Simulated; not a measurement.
# Ge, a composed functional: a self-consistent calculation at fixed positions

Program: an electronic-structure code (development build), plane waves with its own PAW datasets. The system is an isolated atom, molecule or cluster in a periodic box.

## Input

Lengths are in Å, energies in eV and positions fractional. Keys for the starting density, mixing and convergence are left out.

```yaml
crystal:
  lattice:
    - [9.478106, 0.0, 0.0]
    - [0.0, 10.085511, 0.0]
    - [0.0, 0.0, 10.681418]
  atoms:
    - { symbol: Ge, position: [0.131964, 0.023782, 0.641364] }
kpoints:
  mp_grid: { grid: [1, 1, 1], shift: [0.0, 0.0, 0.0] }
magnetization:
  spin_polarized: false
scf:
  occupations: { method: fermi_dirac }
  lower_state_search: "off"
hamiltonian:
  pseudopotentials: { kind: paw }
  xc: { exchange: { rpw86: 0.26, pbe: 0.74 }, correlation: pbe }
basis:
  ecutwfc: 420
```

## Result

- Free energy: -4299.1135 eV per cell, -4299.1135 eV per atom (its zero depends on the PAW datasets)
- Energy extrapolated to zero smearing: -4298.9225 eV per cell
- Valence electrons: 14
- k-points at the start of the run: 1
- Spin: not polarised

Electrons near each atom are the smooth valence density's integral over a sphere (radii in Å: Ge 1.40). The spheres may overlap, only waves up to 11 Å⁻¹ are summed, and the values aren't ionic charges.

| Atom | Electrons |
|---|---|
| Ge 1 | 12.31 |

Long-wave Fourier components of the smooth valence density, as its integral over the cell times exp(-iG·r), in electrons:

| h k l | d, Å | Re | Im |
|---|---|---|---|
| 0 0 1 | 10.681 | -8.47 | 10.4 |
| 0 1 0 | 10.085 | 13.2 | -1.99 |
| 1 0 0 | 9.478 | 8.97 | -9.80 |
| 0 1 1 | 7.333 | -6.53 | 11.1 |
| 0 1 -1 | 7.333 | -9.50 | -8.66 |
| 1 0 1 | 7.090 | 1.87 | 12.7 |
| 1 0 -1 | 7.090 | -12.8 | -0.76 |
| 1 1 0 | 6.907 | 7.10 | -10.6 |
| 1 -1 0 | 6.907 | 9.90 | -8.00 |
| 1 1 1 | 5.800 | 3.58 | 11.8 |
| 1 1 -1 | 5.800 | -12.2 | 1.11 |
| 1 -1 1 | 5.800 | -0.04 | 12.3 |
| 1 -1 -1 | 5.800 | -12.0 | -2.54 |
| 0 0 2 | 5.341 | -2.46 | -11.8 |

This state isn't known to be the ground state.
